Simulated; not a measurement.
# Pd4O2Y4, PBE: a self-consistent calculation at fixed positions

Program: an electronic-structure code (development build), plane waves with its own PAW datasets. The cell is a known structure type with other elements put in, then strained and with its atoms displaced. It was generated, and needn't be a real material.

## Input

Lengths are in Å, energies in eV and positions fractional. Keys for the starting density, mixing and convergence are left out.

```yaml
crystal:
  lattice:
    - [7.260668, 0.018934, 0.055813]
    - [0.018934, 7.255777, 0.013641]
    - [0.027613, 0.006749, 3.60637]
  atoms:
    - { symbol: Pd, position: [0.379262, 0.882301, 0.005912] }
    - { symbol: Pd, position: [0.123186, 0.386249, 0.984945] }
    - { symbol: Pd, position: [0.6144, 0.114131, 0.995335] }
    - { symbol: Pd, position: [0.873533, 0.624735, 0.00607] }
    - { symbol: O, position: [0.001701, 0.994582, 0.992552] }
    - { symbol: O, position: [0.505245, 0.503679, 0.011717] }
    - { symbol: "Y", position: [0.175639, 0.674729, 0.498611] }
    - { symbol: "Y", position: [0.32153, 0.175505, 0.503108] }
    - { symbol: "Y", position: [0.818718, 0.322424, 0.482452] }
    - { symbol: "Y", position: [0.670515, 0.823074, 0.502026] }
kpoints:
  mp_grid: { grid: [3, 3, 5], shift: [0.5, 0.0, 0.0] }
magnetization:
  spin_polarized: false
scf:
  occupations: { method: fermi_dirac }
  lower_state_search: "off"
hamiltonian:
  pseudopotentials: { kind: paw }
  xc: pbe
basis:
  ecutwfc: 420
```

## Result

- Free energy: -44422.2835 eV per cell, -4442.2284 eV per atom (its zero depends on the PAW datasets)
- Energy extrapolated to zero smearing: -44422.2095 eV per cell
- Valence electrons: 128
- k-points at the start of the run: 23
- Spin: not polarised

Electrons near each atom are the smooth valence density's integral over a sphere (radii in Å: Pd 1.40, O 0.95, Y 1.40). The spheres may overlap, only waves up to 11 Å⁻¹ are summed, and the values aren't ionic charges.

| Atom | Electrons |
|---|---|
| Pd 1 | 17.61 |
| Pd 2 | 17.55 |
| Pd 3 | 17.62 |
| Pd 4 | 17.54 |
| O 5 | 5.33 |
| O 6 | 5.33 |
| Y 7 | 8.96 |
| Y 8 | 8.97 |
| Y 9 | 8.92 |
| Y 10 | 8.99 |

Long-wave Fourier components of the smooth valence density, as its integral over the cell times exp(-iG·r), in electrons:

| h k l | d, Å | Re | Im |
|---|---|---|---|
| 1 0 0 | 7.260 | -1.46 | -0.19 |
| 0 1 0 | 7.256 | 0.48 | 1.41 |
| 1 1 0 | 5.145 | -29.4 | 0.26 |
| 1 -1 0 | 5.119 | -27.6 | -0.56 |
| 2 0 0 | 3.630 | -2.66 | -0.99 |
| 0 2 0 | 3.628 | -0.18 | -0.16 |
| 0 0 1 | 3.606 | 37.8 | -0.04 |
| 2 1 0 | 3.253 | -15.1 | 0.76 |
| 1 2 0 | 3.252 | 17.0 | -0.42 |
| 1 0 1 | 3.249 | 0.65 | 0.80 |
| 2 -1 0 | 3.240 | 18.9 | 0.74 |
| 1 -2 0 | 3.239 | -18.3 | -1.47 |
| 0 1 1 | 3.234 | 1.56 | 1.42 |
| 0 1 -1 | 3.224 | -0.80 | 0.76 |

This state isn't known to be the ground state.
